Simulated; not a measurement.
# Li4Fe2Si2O8, a composed functional: a self-consistent calculation at fixed positions

Program: an electronic-structure code (development build), plane waves with its own PAW datasets. The cell is strained, with displaced atoms. It was generated, and needn't be a real material.

## Input

Lengths are in Å, energies in eV and positions fractional. Keys for the starting density, mixing and convergence are left out.

```yaml
crystal:
  lattice:
    - [6.457793, 0.007437, 0.075833]
    - [0.00634, 5.270465, 0.068683]
    - [0.060063, 0.063815, 4.938031]
  atoms:
    - { symbol: Li, position: [0.246693, 0.327658, 0.026701] }
    - { symbol: Li, position: [0.262333, 0.638142, 0.466233] }
    - { symbol: Li, position: [0.769618, 0.313124, 0.030316] }
    - { symbol: Li, position: [0.748208, 0.723031, 0.497506] }
    - { symbol: Fe, position: [0.518049, 0.805031, 0.006317] }
    - { symbol: Fe, position: [0.985713, 0.164941, 0.490248] }
    - { symbol: Si, position: [0.024384, 0.766234, 0.038475] }
    - { symbol: Si, position: [0.483042, 0.189131, 0.483725] }
    - { symbol: O, position: [0.239969, 0.691145, 0.910557] }
    - { symbol: O, position: [0.290027, 0.293465, 0.41274] }
    - { symbol: O, position: [0.775571, 0.675744, 0.901264] }
    - { symbol: O, position: [0.708539, 0.27022, 0.39045] }
    - { symbol: O, position: [0.970987, 0.142524, 0.978496] }
    - { symbol: O, position: [0.502618, 0.864943, 0.43898] }
    - { symbol: O, position: [0.492374, 0.166946, 0.828551] }
    - { symbol: O, position: [0.992005, 0.814127, 0.312779] }
kpoints:
  mp_grid: { grid: [3, 4, 4], shift: [0.5, 0.0, 0.0] }
magnetization:
  spin_polarized: false
scf:
  occupations: { method: fermi_dirac }
  lower_state_search: "off"
hamiltonian:
  pseudopotentials: { kind: paw }
  xc:
    exchange: { pbe: { weight: 1.0, kappa: 0.479, mu: 0.2781 } }
    correlation: pbe
basis:
  ecutwfc: 420
```

## Result

- Free energy: -15639.0194 eV per cell, -977.4387 eV per atom (its zero depends on the PAW datasets)
- Energy extrapolated to zero smearing: -15638.7378 eV per cell
- Valence electrons: 100
- k-points at the start of the run: 26
- Spin: not polarised

Electrons near each atom are the smooth valence density's integral over a sphere (radii in Å: Li 1.40, Fe 1.40, Si 1.40, O 0.95). The spheres may overlap, only waves up to 11 Å⁻¹ are summed, and the values aren't ionic charges.

| Atom | Electrons |
|---|---|
| Li 1 | 3.55 |
| Li 2 | 3.52 |
| Li 3 | 4.83 |
| Li 4 | 3.90 |
| Fe 5 | 15.77 |
| Fe 6 | 15.45 |
| Si 7 | 7.21 |
| Si 8 | 8.06 |
| O 9 | 5.85 |
| O 10 | 6.03 |
| O 11 | 5.72 |
| O 12 | 5.88 |
| O 13 | 5.62 |
| O 14 | 5.76 |
| O 15 | 5.73 |
| O 16 | 6.03 |

Long-wave Fourier components of the smooth valence density, as its integral over the cell times exp(-iG·r), in electrons:

| h k l | d, Å | Re | Im |
|---|---|---|---|
| 1 0 0 | 6.456 | -1.57 | 3.38 |
| 0 1 0 | 5.269 | 14.6 | 0.38 |
| 0 0 1 | 4.936 | 1.01 | -5.29 |
| 1 1 0 | 4.086 | 0.88 | -12.2 |
| 1 -1 0 | 4.079 | 1.04 | 18.5 |
| 1 0 1 | 3.967 | -12.9 | -4.09 |
| 1 0 -1 | 3.877 | -13.6 | 6.06 |
| 0 1 1 | 3.650 | -4.77 | 20.5 |
| 0 1 -1 | 3.557 | -2.90 | 23.4 |
| 2 0 0 | 3.228 | 18.6 | 3.33 |
| 1 1 1 | 3.203 | -5.72 | -7.20 |
| 1 -1 -1 | 3.152 | -7.76 | 2.91 |
| 1 -1 1 | 3.136 | -4.95 | -1.10 |
| 1 1 -1 | 3.094 | -7.00 | 0.32 |

This state isn't known to be the ground state.
